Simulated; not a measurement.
# C5N2H6, r2SCAN: a self-consistent calculation at fixed positions

Program: an electronic-structure code (development build), plane waves with its own PAW datasets. The system is an isolated atom, molecule or cluster in a periodic box.

## Input

Lengths are in Å, energies in eV and positions fractional. Keys for the starting density, mixing and convergence are left out.

```yaml
crystal:
  lattice:
    - [14.536985, 0.0, 0.0]
    - [0.0, 11.980042, 0.0]
    - [0.0, 0.0, 12.027316]
  atoms:
    - { symbol: C, position: [0.458876344, 0.575136837, 0.57686095] }
    - { symbol: "N", position: [0.53793184, 0.612836305, 0.60811049] }
    - { symbol: C, position: [0.614503995, 0.55736688, 0.567643036] }
    - { symbol: C, position: [0.610076391, 0.488982537, 0.483828778] }
    - { symbol: C, position: [0.526545884, 0.446687682, 0.445305016] }
    - { symbol: C, position: [0.440557649, 0.48312501, 0.502347185] }
    - { symbol: "N", position: [0.350293409, 0.464596425, 0.469625727] }
    - { symbol: H, position: [0.39438901, 0.610992954, 0.614358065] }
    - { symbol: H, position: [0.680935384, 0.595981967, 0.589623407] }
    - { symbol: H, position: [0.673355257, 0.432698631, 0.455413793] }
    - { symbol: H, position: [0.515197063, 0.387163695, 0.395061143] }
    - { symbol: H, position: [0.319064616, 0.532145494, 0.456363197] }
    - { symbol: H, position: [0.363628665, 0.437917154, 0.385641935] }
kpoints:
  mp_grid: { grid: [1, 1, 1], shift: [0.0, 0.0, 0.0] }
magnetization:
  spin_polarized: false
scf:
  occupations: { method: fermi_dirac }
  lower_state_search: "off"
hamiltonian:
  pseudopotentials: { kind: paw }
  xc: r2scan
basis:
  ecutwfc: 500
```

## Result

- Free energy: -2121.5266 eV per cell, -163.1944 eV per atom (its zero depends on the PAW datasets)
- Energy extrapolated to zero smearing: -2121.5266 eV per cell
- Valence electrons: 36
- k-points at the start of the run: 1
- Spin: not polarised

Electrons near each atom are the smooth valence density's integral over a sphere (radii in Å: C 1.06, N 1.02, H 0.66). The spheres may overlap, only waves up to 11 Å⁻¹ are summed, and the values aren't ionic charges.

| Atom | Electrons |
|---|---|
| C 1 | 4.87 |
| N 2 | 5.49 |
| C 3 | 4.91 |
| C 4 | 4.78 |
| C 5 | 4.70 |
| C 6 | 4.71 |
| N 7 | 5.58 |
| H 8 | 0.85 |
| H 9 | 0.87 |
| H 10 | 0.76 |
| H 11 | 1.08 |
| H 12 | 1.12 |
| H 13 | 0.87 |

Long-wave Fourier components of the smooth valence density, as its integral over the cell times exp(-iG·r), in electrons:

| h k l | d, Å | Re | Im |
|---|---|---|---|
| 1 0 0 | 14.537 | -28.6 | 0.19 |
| 0 0 1 | 12.027 | -31.7 | 3.51 |
| 0 1 0 | 11.980 | -31.8 | 3.30 |
| 1 0 1 | 9.267 | 23.1 | -3.34 |
| 1 0 -1 | 9.267 | 27.0 | 3.51 |
| 1 1 0 | 9.245 | 23.3 | -3.00 |
| 1 -1 0 | 9.245 | 26.8 | 3.32 |
| 0 1 1 | 8.488 | 23.0 | -4.58 |
| 0 1 -1 | 8.488 | 33.5 | 0.17 |
| 1 1 1 | 7.330 | -14.4 | 3.66 |
| 1 1 -1 | 7.330 | -26.9 | -0.01 |
| 1 -1 1 | 7.330 | -26.4 | 0.44 |
| 1 -1 -1 | 7.330 | -20.8 | -5.50 |
| 2 0 0 | 7.269 | 12.6 | -1.15 |

This state isn't known to be the ground state.
